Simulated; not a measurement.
# Li2Hg2, a composed functional: a self-consistent calculation at fixed positions

Program: an electronic-structure code (development build), plane waves with its own PAW datasets. The cell is a known structure type with other elements put in, at an estimated volume, with no exact symmetry. It was generated, and needn't be a real material.

## Input

Lengths are in Å, energies in eV and positions fractional. Keys for the starting density, mixing and convergence are left out.

```yaml
crystal:
  lattice:
    - [3.22132718, -0.08213312, -3.32415821]
    - [0.03332687, 3.33100582, 0.11545999]
    - [3.23816078, 0.14878687, 3.34099281]
  atoms:
    - { symbol: Li, position: [0.014691, 0.03982, 0.012452] }
    - { symbol: Li, position: [0.521159, 0.982218, 0.525094] }
    - { symbol: Hg, position: [0.004771, 0.507232, 0.474823] }
    - { symbol: Hg, position: [0.487619, 0.422962, 0.963548] }
kpoints:
  mp_grid: { grid: [4, 5, 4], shift: [0.0, 0.5, 0.5] }
magnetization:
  spin_polarized: false
scf:
  occupations: { method: gaussian, width: 0.1697 }
  lower_state_search: "off"
hamiltonian:
  pseudopotentials: { kind: paw }
  xc: { exchange: r2scan, correlation: pbesol }
basis:
  ecutwfc: 500
```

## Result

- Free energy: -28096.2806 eV per cell, -7024.0702 eV per atom (its zero depends on the PAW datasets)
- Energy extrapolated to zero smearing: -28096.2714 eV per cell
- Valence electrons: 46
- k-points at the start of the run: 40
- Spin: not polarised

Electrons near each atom are the smooth valence density's integral over a sphere (radii in Å: Li 1.40, Hg 1.40). The spheres may overlap, only waves up to 11 Å⁻¹ are summed, and the values aren't ionic charges.

| Atom | Electrons |
|---|---|
| Li 1 | 2.82 |
| Li 2 | 2.79 |
| Hg 3 | 18.63 |
| Hg 4 | 18.65 |

Long-wave Fourier components of the smooth valence density, as its integral over the cell times exp(-iG·r), in electrons:

| h k l | d, Å | Re | Im |
|---|---|---|---|
| 0 0 1 | 4.644 | -0.20 | 1.31 |
| 1 0 0 | 4.625 | 0.06 | -1.65 |
| 1 0 -1 | 3.327 | -22.8 | 4.62 |
| 0 1 0 | 3.325 | -21.7 | -5.99 |
| 1 0 1 | 3.229 | -22.1 | -6.65 |
| 0 1 1 | 2.787 | 2.71 | -6.86 |
| 1 -1 0 | 2.744 | -0.91 | -4.06 |
| 1 1 0 | 2.657 | -1.80 | 6.27 |
| 0 1 -1 | 2.626 | 0.16 | -5.79 |
| 1 -1 -1 | 2.437 | 21.4 | -7.23 |
| 1 1 1 | 2.340 | 19.4 | 6.74 |
| 0 0 2 | 2.322 | 20.8 | 6.48 |
| 2 0 0 | 2.312 | 22.0 | 0.20 |
| 1 -1 1 | 2.293 | 21.6 | -0.53 |

This state isn't known to be the ground state.
